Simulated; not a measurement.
# TiCl2, a composed functional: a self-consistent calculation at fixed positions

Program: an electronic-structure code (development build), plane waves with its own PAW datasets. The cell matches entry 9009121 of the Crystallography Open Database, at 0.988 times its volume per atom.

## Input

Lengths are in Å, energies in eV and positions fractional. Keys for the starting density, mixing and convergence are left out.

```yaml
crystal:
  lattice:
    - [3.546456, 0.0, 0.0]
    - [-1.773228, 3.071325, 0.0]
    - [0.0, 0.0, 5.851005]
  atoms:
    - { symbol: Ti, position: [0.0, 0.0, 0.0], spin: 1.0 }
    - { symbol: Cl, position: [0.33333, 0.66667, 0.25] }
    - { symbol: Cl, position: [0.66667, 0.33333, 0.75] }
kpoints:
  mp_grid: { grid: [4, 4, 2], shift: [0, 0, 0] }
magnetization:
  spin_polarized: true
scf:
  occupations: { method: cold, width: 0.0353 }
hamiltonian:
  pseudopotentials: { kind: paw }
  xc:
    exchange: hjs_pbesol
    correlation: pbesol
    exx: { coeff: 0.153, omega: 0.282 }
basis:
  ecutwfc: 420
```

## Result

The hybrid ran on the mesh above. Its free energy and density were then corrected to a 6×6×3 mesh, by adding the change that a PBEsol run showed between the two meshes.

- Free energy: -4611.8412 eV per cell, -1537.2804 eV per atom (its zero depends on the PAW datasets)
- Valence electrons: 26
- k-points at the start of the run: 8
- Spin: collinear
- Total spin moment of the cell: about 2.0 μB

Electrons near each atom are the smooth valence density's integral over a sphere (radii in Å: Ti 1.40, Cl 1.28). The spheres may overlap, only waves up to 11 Å⁻¹ are summed, and the values aren't ionic charges. The spin moments are the program's own, from other spheres that don't overlap.

| Atom | Electrons | Spin moment, μB |
|---|---|---|
| Ti 1 | 10.87 | 1.50 |
| Cl 2 | 6.28 | 0.01 |
| Cl 3 | 6.28 | 0.01 |

Long-wave Fourier components of the smooth valence density, as its integral over the cell times exp(-iG·r), in electrons:

| h k l | d, Å | Re | Im |
|---|---|---|---|
| 0 0 1 | 5.851 | 10.2 | 0.00 |
| 0 1 0 | 3.071 | 3.81 | 0.00 |
| 1 0 0 | 3.071 | 3.81 | 0.00 |
| 1 -1 0 | 3.071 | 3.81 | 0.00 |
| 0 0 2 | 2.925 | 0.51 | 0.00 |
| 0 1 1 | 2.719 | 11.9 | 0.00 |
| 0 1 -1 | 2.719 | 1.55 | 0.00 |
| 1 0 1 | 2.719 | 1.55 | 0.00 |
| 1 0 -1 | 2.719 | 11.9 | 0.00 |
| 1 -1 1 | 2.719 | 11.9 | 0.00 |
| 1 -1 -1 | 2.719 | 1.55 | 0.00 |
| 0 1 2 | 2.118 | 7.06 | 0.00 |
| 0 1 -2 | 2.118 | 6.93 | 0.00 |
| 1 0 2 | 2.118 | 6.93 | 0.00 |

This state isn't known to be the ground state.
